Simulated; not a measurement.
# O8Yb2Nb2, r2SCAN +U: a self-consistent calculation at fixed positions

Program: an electronic-structure code (development build), plane waves with its own PAW datasets. The cell is a known structure type with other elements put in, at an estimated volume. It was generated, and needn't be a real material.

## Input

Lengths are in Å, energies in eV and positions fractional. Keys for the starting density, mixing and convergence are left out.

```yaml
crystal:
  lattice:
    - [5.104973, 0.0, 0.0]
    - [-0.56858, 5.258663, 0.0]
    - [0.0, 0.0, 5.463887]
  atoms:
    - { symbol: O, position: [0.268, 0.43, 0.451] }
    - { symbol: O, position: [0.732, 0.07, 0.451] }
    - { symbol: O, position: [0.732, 0.57, 0.549] }
    - { symbol: O, position: [0.268, 0.93, 0.549] }
    - { symbol: Yb, position: [0.5, 0.25, 0.7325] }
    - { symbol: Yb, position: [0.5, 0.75, 0.2675] }
    - { symbol: Nb, position: [0.0, 0.25, 0.1956] }
    - { symbol: Nb, position: [0.0, 0.75, 0.8044] }
    - { symbol: O, position: [0.266, 0.014, 0.054] }
    - { symbol: O, position: [0.734, 0.486, 0.054] }
    - { symbol: O, position: [0.734, 0.986, 0.946] }
    - { symbol: O, position: [0.266, 0.514, 0.946] }
kpoints:
  mp_grid: { grid: [4, 4, 4], shift: [0.5, 0.5, 0.0] }
magnetization:
  spin_polarized: false
scf:
  occupations: { method: fermi_dirac, width: 0.0624 }
hamiltonian:
  pseudopotentials: { kind: paw }
  xc: r2scan
  hubbard:
    projectors: all-electron-ortho-atomic
    sites:
      - { species: Nb, l: d, u_eff: 1.99 }
      - { species: Yb, l: f, u_eff: 3.98 }
basis:
  ecutwfc: 500
```

## Result

- Free energy: -41294.6087 eV per cell, -3441.2174 eV per atom (its zero depends on the PAW datasets)
- Energy extrapolated to zero smearing: -41294.5354 eV per cell
- Valence electrons: 122
- k-points at the start of the run: 24
- Spin: not polarised

Electrons near each atom are the smooth valence density's integral over a sphere (radii in Å: O 0.95, Yb 1.40, Nb 1.40). The spheres may overlap, only waves up to 11 Å⁻¹ are summed, and the values aren't ionic charges.

| Atom | Electrons |
|---|---|
| O 1 | 5.71 |
| O 2 | 5.71 |
| O 3 | 5.71 |
| O 4 | 5.71 |
| Yb 5 | 22.26 |
| Yb 6 | 22.26 |
| Nb 7 | 11.08 |
| Nb 8 | 11.08 |
| O 9 | 5.73 |
| O 10 | 5.73 |
| O 11 | 5.73 |
| O 12 | 5.73 |

Eigenvalues of the Hubbard occupation matrices (for one spin):

- Yb 5 4f: 0.61 1.00 1.00 1.00 1.00 1.00 1.00
- Yb 6 4f: 0.61 1.00 1.00 1.00 1.00 1.00 1.00
- Nb 7 4d: 0.23 0.24 0.27 0.34 0.36
- Nb 8 4d: 0.23 0.24 0.27 0.34 0.36

Long-wave Fourier components of the smooth valence density, as the integral over the cell of the density times exp(-iG·r), in electrons:

| h k l | d, Å | Re | Im |
|---|---|---|---|
| 0 0 1 | 5.464 | 1.76 | 0.00 |
| 1 0 0 | 5.075 | -26.2 | 0.00 |
| 0 1 1 | 3.789 | 18.1 | 0.00 |
| 0 1 -1 | 3.789 | -18.1 | 0.00 |
| 1 0 1 | 3.719 | 9.55 | 0.00 |
| 1 0 -1 | 3.719 | 9.55 | 0.00 |
| 1 -1 1 | 3.156 | 45.1 | 0.00 |
| 1 -1 -1 | 3.156 | -45.1 | 0.00 |
| 1 1 1 | 2.929 | -44.7 | 0.00 |
| 1 1 -1 | 2.929 | 44.7 | 0.00 |
| 0 0 2 | 2.732 | -12.1 | 0.00 |
| 0 2 0 | 2.629 | -14.6 | 0.00 |
| 2 0 0 | 2.538 | 8.72 | 0.00 |
| 1 -2 0 | 2.444 | 6.50 | 0.00 |

This state isn't known to be the ground state.
